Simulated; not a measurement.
# Cl8SbI3, r2SCAN: a self-consistent calculation at fixed positions

Program: an electronic-structure code (development build), plane waves with its own PAW datasets. The cell is a slab in vacuum. It was generated, and needn't be a real material.

## Input

Lengths are in Å, energies in eV and positions fractional. Keys for the starting density, mixing and convergence are left out.

```yaml
crystal:
  lattice:
    - [6.942472, 0.0, 0.0]
    - [0.945687, 6.906903, 0.0]
    - [0.0, 0.0, 14.566902]
  atoms:
    - { symbol: Cl, position: [0.638233, 0.243209, 0.413981] }
    - { symbol: Cl, position: [0.650575, 0.760676, 0.50881] }
    - { symbol: Cl, position: [0.893342, 0.207585, 0.191234] }
    - { symbol: Cl, position: [0.250136, 0.794239, 0.196444] }
    - { symbol: Cl, position: [0.757509, 0.710201, 0.153353] }
    - { symbol: Cl, position: [0.34115, 0.302033, 0.235043] }
    - { symbol: Sb, position: [0.050728, 0.502643, 0.184651] }
    - { symbol: I, position: [0.137526, 0.000331, 0.447173] }
    - { symbol: I, position: [0.649083, 0.243389, 0.017721] }
    - { symbol: I, position: [0.474755, 0.789679, 0.358027] }
    - { symbol: Cl, position: [0.112707, 0.482304, 0.036387] }
    - { symbol: Cl, position: [0.992059, 0.53727, 0.341095] }
kpoints:
  mp_grid: { grid: [3, 3, 1], shift: [0.5, 0.5, 0.0] }
magnetization:
  spin_polarized: false
scf:
  occupations: { method: fermi_dirac, width: 0.1261 }
  lower_state_search: "off"
hamiltonian:
  pseudopotentials: { kind: paw }
  xc: r2scan
basis:
  ecutwfc: 500
```

## Result

- Free energy: -37754.0658 eV per cell, -3146.1722 eV per atom (its zero depends on the PAW datasets)
- Energy extrapolated to zero smearing: -37753.8092 eV per cell
- Valence electrons: 122
- k-points at the start of the run: 5
- Spin: not polarised

Electrons near each atom are the smooth valence density's integral over a sphere (radii in Å: Cl 1.28, Sb 1.40, I 1.40). The spheres may overlap, only waves up to 11 Å⁻¹ are summed, and the values aren't ionic charges.

| Atom | Electrons |
|---|---|
| Cl 1 | 5.99 |
| Cl 2 | 6.07 |
| Cl 3 | 6.11 |
| Cl 4 | 6.14 |
| Cl 5 | 6.20 |
| Cl 6 | 6.19 |
| Sb 7 | 13.23 |
| I 8 | 14.88 |
| I 9 | 14.87 |
| I 10 | 14.77 |
| Cl 11 | 6.29 |
| Cl 12 | 6.23 |

Long-wave Fourier components of the smooth valence density, as the integral over the cell of the density times exp(-iG·r), in electrons:

| h k l | d, Å | Re | Im |
|---|---|---|---|
| 0 0 1 | 14.567 | -4.27 | -68.8 |
| 0 0 2 | 7.284 | 9.22 | 3.86 |
| 0 1 0 | 6.907 | -5.24 | 0.26 |
| 1 0 0 | 6.878 | 3.29 | -1.02 |
| 0 1 1 | 6.241 | -17.5 | -12.6 |
| 0 1 -1 | 6.241 | -29.8 | -33.0 |
| 1 0 1 | 6.220 | -2.88 | 4.30 |
| 1 0 -1 | 6.220 | 14.3 | 19.4 |
| 1 1 0 | 5.242 | -2.28 | -8.10 |
| 0 1 2 | 5.012 | 8.52 | 6.12 |
| 0 1 -2 | 5.012 | 24.3 | -29.1 |
| 1 0 2 | 5.001 | -3.31 | -2.87 |
| 1 0 -2 | 5.001 | -15.8 | 29.0 |
| 1 1 1 | 4.933 | -8.46 | 37.1 |

This state isn't known to be the ground state.
